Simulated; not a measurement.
# Ni2Se2, a composed functional: a self-consistent calculation at fixed positions

Program: an electronic-structure code (development build), plane waves with its own PAW datasets. The cell is a known structure type with other elements put in, then strained and with its atoms displaced. It was generated, and needn't be a real material.

## Input

Lengths are in Å, energies in eV and positions fractional. Keys for the starting density, mixing and convergence are left out.

```yaml
crystal:
  lattice:
    - [3.627234, 0.009853, -0.051074]
    - [-1.805085, 3.112139, -0.006163]
    - [-0.07915, -0.056726, 5.666715]
  atoms:
    - { symbol: Ni, position: [0.020759, 0.01256, 0.004345], spin: 2.0 }
    - { symbol: Ni, position: [0.989494, 0.005167, 0.494993], spin: -2.0 }
    - { symbol: Se, position: [0.353431, 0.668122, 0.242506], spin: 0.0 }
    - { symbol: Se, position: [0.651609, 0.323166, 0.767898], spin: 0.0 }
kpoints:
  mp_grid: { grid: [6, 6, 3], shift: [0, 0, 0] }
magnetization:
  spin_polarized: true
scf:
  occupations: { method: fermi_dirac }
hamiltonian:
  pseudopotentials: { kind: paw }
  xc: { preset: r2scan0, exx: 0.185 }
basis:
  ecutwfc: 500
```

## Result

- Free energy: -22643.9695 eV per cell, -5660.9924 eV per atom (its zero depends on the PAW datasets)
- Energy extrapolated to zero smearing: -22643.9695 eV per cell
- Valence electrons: 68
- k-points at the start of the run: 56
- Spin: collinear
- Total spin moment of the cell: about 0.0 μB

Electrons near each atom are the smooth valence density's integral over a sphere (radii in Å: Ni 1.38, Se 1.40). The spheres may overlap, only waves up to 11 Å⁻¹ are summed, and the values aren't ionic charges. The spin moments are the program's own, from other spheres that don't overlap.

| Atom | Electrons | Spin moment, μB |
|---|---|---|
| Ni 1 | 17.56 | 1.42 |
| Ni 2 | 17.33 | -1.46 |
| Se 3 | 15.35 | 0.00 |
| Se 4 | 15.29 | 0.01 |

Long-wave Fourier components of the smooth valence density, as its integral over the cell times exp(-iG·r), in electrons:

| h k l | d, Å | Re | Im |
|---|---|---|---|
| 0 0 1 | 5.664 | 2.27 | -1.03 |
| 1 0 0 | 3.141 | 14.1 | -0.68 |
| 1 -1 0 | 3.127 | 17.7 | 1.07 |
| 0 1 0 | 3.117 | 17.0 | -1.82 |
| 0 0 2 | 2.832 | 5.56 | 1.48 |
| 1 0 -1 | 2.788 | 15.7 | -1.54 |
| 1 -1 -1 | 2.754 | -19.2 | -0.98 |
| 0 1 -1 | 2.754 | -18.8 | -0.98 |
| 1 -1 1 | 2.722 | 17.7 | -4.04 |
| 1 0 1 | 2.708 | -17.4 | -2.45 |
| 0 1 1 | 2.708 | 17.1 | -1.45 |
| 1 0 -2 | 2.140 | 33.9 | -0.23 |
| 0 1 -2 | 2.117 | 27.1 | -0.85 |
| 1 -1 -2 | 2.114 | 26.6 | 0.52 |

This state isn't known to be the ground state.
